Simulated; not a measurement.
# Ti16C8S8, r2SCAN: a self-consistent calculation at fixed positions

Program: an electronic-structure code (development build), plane waves with its own PAW datasets. The cell is disordered. It was generated, and needn't be a real material.

## Input

Lengths are in Å, energies in eV and positions fractional. Keys for the starting density, mixing and convergence are left out.

```yaml
crystal:
  lattice:
    - [7.664651, 1.704835, 0.501972]
    - [0.555814, 6.146935, 0.148495]
    - [0.392739, 0.010765, 8.888944]
  atoms:
    - { symbol: Ti, position: [0.578815, 0.121675, 0.489309] }
    - { symbol: Ti, position: [0.47757, 0.520107, 0.339509] }
    - { symbol: Ti, position: [0.906083, 0.345908, 0.830283] }
    - { symbol: Ti, position: [0.315578, 0.742558, 0.08833] }
    - { symbol: Ti, position: [0.033789, 0.35012, 0.263985] }
    - { symbol: Ti, position: [0.351486, 0.204012, 0.065068] }
    - { symbol: Ti, position: [0.07108, 0.560265, 0.99729] }
    - { symbol: Ti, position: [0.740524, 0.479509, 0.10981] }
    - { symbol: Ti, position: [0.607793, 0.621223, 0.588957] }
    - { symbol: Ti, position: [0.167059, 0.980454, 0.718063] }
    - { symbol: Ti, position: [0.547168, 0.48198, 0.874372] }
    - { symbol: Ti, position: [0.203862, 0.930551, 0.363215] }
    - { symbol: Ti, position: [0.860785, 0.762234, 0.389908] }
    - { symbol: Ti, position: [0.20582, 0.59632, 0.564551] }
    - { symbol: Ti, position: [0.565104, 0.892035, 0.23837] }
    - { symbol: Ti, position: [0.711813, 0.084391, 0.003348] }
    - { symbol: C, position: [0.931826, 0.848848, 0.857421] }
    - { symbol: C, position: [0.238962, 0.298739, 0.713885] }
    - { symbol: C, position: [0.388168, 0.923022, 0.535024] }
    - { symbol: C, position: [0.076932, 0.206562, 0.032286] }
    - { symbol: C, position: [0.84727, 0.051751, 0.233873] }
    - { symbol: C, position: [0.913593, 0.114562, 0.400207] }
    - { symbol: C, position: [0.900653, 0.007, 0.647543] }
    - { symbol: C, position: [0.267943, 0.661724, 0.840605] }
    - { symbol: S, position: [0.797296, 0.777672, 0.713304] }
    - { symbol: S, position: [0.33145, 0.235412, 0.336339] }
    - { symbol: S, position: [0.66541, 0.129625, 0.742215] }
    - { symbol: S, position: [0.140153, 0.256415, 0.518527] }
    - { symbol: S, position: [0.469703, 0.978873, 0.71895] }
    - { symbol: S, position: [0.870933, 0.303198, 0.571481] }
    - { symbol: S, position: [0.010977, 0.943668, 0.063056] }
    - { symbol: S, position: [0.533905, 0.862647, 0.930874] }
kpoints:
  mp_grid: { grid: [3, 3, 2], shift: [0.0, 0.5, 0.0] }
magnetization:
  spin_polarized: false
scf:
  occupations: { method: fermi_dirac }
  lower_state_search: "off"
hamiltonian:
  pseudopotentials: { kind: paw }
  xc: r2scan
basis:
  ecutwfc: 500
```

## Result

- Free energy: -49305.9279 eV per cell, -1540.8102 eV per atom (its zero depends on the PAW datasets)
- Energy extrapolated to zero smearing: -49305.5187 eV per cell
- Valence electrons: 272
- k-points at the start of the run: 10
- Spin: not polarised

Electrons near each atom are the smooth valence density's integral over a sphere (radii in Å: Ti 1.40, C 1.06, S 1.32). The spheres may overlap, only waves up to 11 Å⁻¹ are summed, and the values aren't ionic charges.

| Atom | Electrons |
|---|---|
| Ti 1 | 11.28 |
| Ti 2 | 11.13 |
| Ti 3 | 11.15 |
| Ti 4 | 11.20 |
| Ti 5 | 11.31 |
| Ti 6 | 11.20 |
| Ti 7 | 11.34 |
| Ti 8 | 10.98 |
| Ti 9 | 11.29 |
| Ti 10 | 11.50 |
| Ti 11 | 11.34 |
| Ti 12 | 11.40 |
| Ti 13 | 10.97 |
| Ti 14 | 11.00 |
| Ti 15 | 11.17 |
| Ti 16 | 11.49 |
| C 17 | 3.78 |
| C 18 | 3.57 |
| C 19 | 3.89 |
| C 20 | 3.86 |
| C 21 | 3.79 |
| C 22 | 3.91 |
| C 23 | 4.01 |
| C 24 | 3.61 |
| S 25 | 6.11 |
| S 26 | 6.10 |
| S 27 | 6.38 |
| S 28 | 6.30 |
| S 29 | 6.38 |
| S 30 | 6.24 |
| S 31 | 6.05 |
| S 32 | 5.99 |

Long-wave Fourier components of the smooth valence density, as its integral over the cell times exp(-iG·r), in electrons:

| h k l | d, Å | Re | Im |
|---|---|---|---|
| 0 0 1 | 8.847 | 1.88 | -5.26 |
| 1 0 0 | 7.453 | -5.48 | -0.64 |
| 1 0 1 | 6.013 | -3.14 | 9.14 |
| 0 1 0 | 5.880 | 6.48 | -0.30 |
| 1 1 0 | 5.499 | 2.61 | -12.8 |
| 1 0 -1 | 5.431 | 8.73 | 1.27 |
| 0 1 -1 | 4.905 | -11.1 | -5.22 |
| 0 1 1 | 4.889 | -8.70 | -7.97 |
| 1 1 1 | 4.830 | 1.50 | 12.3 |
| 1 1 -1 | 4.525 | 3.39 | -10.8 |
| 0 0 2 | 4.423 | 11.6 | -0.26 |
| 1 -1 0 | 4.056 | -8.33 | 9.36 |
| 1 0 2 | 3.989 | -11.6 | 1.81 |
| 1 -1 1 | 3.772 | -11.3 | -2.27 |

This state isn't known to be the ground state.
